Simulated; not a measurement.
# Ni2Sn2Ho2, a composed functional +U: a self-consistent calculation at fixed positions

Program: an electronic-structure code (development build), plane waves with its own PAW datasets. The cell is a known structure type with other elements put in, at an estimated volume. It was generated, and needn't be a real material.

## Input

Lengths are in Å, energies in eV and positions fractional. Keys for the starting density, mixing and convergence are left out.

```yaml
crystal:
  lattice:
    - [4.41265505, 0.0, 0.0]
    - [-2.20632752, 3.82147482, 0.0]
    - [0.0, 0.0, 6.92003868]
  atoms:
    - { symbol: Ni, position: [0.6667, 0.3333, 0.30797], spin: 2.0 }
    - { symbol: Ni, position: [0.3334, 0.6667, 0.80797], spin: 2.0 }
    - { symbol: Sn, position: [0.6667, 0.3333, 0.72] }
    - { symbol: Sn, position: [0.3334, 0.6667, 0.22] }
    - { symbol: Ho, position: [0.0, 0.0, 0.0], spin: 4.0 }
    - { symbol: Ho, position: [0.0, 0.0, 0.5], spin: 4.0 }
kpoints:
  mp_grid: { grid: [5, 5, 3], shift: [0.0, 0.0, 0.0] }
magnetization:
  spin_polarized: true
scf:
  occupations: { method: fermi_dirac }
hamiltonian:
  pseudopotentials: { kind: paw }
  xc: { exchange: { rpw86: 0.27, pbe: 0.73 }, correlation: lyp }
  hubbard:
    projectors: all-electron-ortho-atomic
    sites: [{ species: Ho, l: f, u_eff: 3.13 }]
basis:
  ecutwfc: 420
```

## Result

- Free energy: -46420.2902 eV per cell, -7736.7150 eV per atom (its zero depends on the PAW datasets)
- Energy extrapolated to zero smearing: -46420.2023 eV per cell
- Valence electrons: 106
- k-points at the start of the run: 38 (the crystal's symmetry wasn't imposed)
- Spin: collinear
- Total spin moment of the cell: about 8.1 μB

Electrons near each atom are the smooth valence density's integral over a sphere (radii in Å: Ni 1.38, Sn 1.40, Ho 1.40). The spheres may overlap, only waves up to 11 Å⁻¹ are summed, and the values aren't ionic charges. The spin moments are the program's own, from other spheres that don't overlap.

| Atom | Electrons | Spin moment, μB |
|---|---|---|
| Ni 1 | 17.76 | 0.02 |
| Ni 2 | 17.76 | 0.02 |
| Sn 3 | 12.59 | 0.00 |
| Sn 4 | 12.59 | 0.00 |
| Ho 5 | 18.92 | 3.94 |
| Ho 6 | 18.92 | 3.94 |

Long-wave Fourier components of the smooth valence density, as its integral over the cell times exp(-iG·r), in electrons:

| h k l | d, Å | Re | Im |
|---|---|---|---|
| 0 1 0 | 3.821 | 6.11 | 0.00 |
| 1 0 0 | 3.821 | 6.10 | 0.01 |
| 1 -1 0 | 3.821 | 6.10 | 0.01 |
| 0 0 2 | 3.460 | -9.42 | 12.6 |
| 0 1 1 | 3.345 | -7.99 | 11.8 |
| 0 1 -1 | 3.345 | 7.99 | 11.8 |
| 1 0 1 | 3.345 | 7.99 | -11.8 |
| 1 0 -1 | 3.345 | -7.99 | -11.8 |
| 1 -1 1 | 3.345 | -7.99 | 11.8 |
| 1 -1 -1 | 3.345 | 7.99 | 11.8 |
| 0 1 2 | 2.565 | 39.6 | -5.74 |
| 0 1 -2 | 2.565 | 39.6 | 5.74 |
| 1 0 2 | 2.565 | 39.6 | -5.75 |
| 1 0 -2 | 2.565 | 39.6 | 5.74 |

This state isn't known to be the ground state. An open f shell has many self-consistent states, and a run often ends in a higher one.
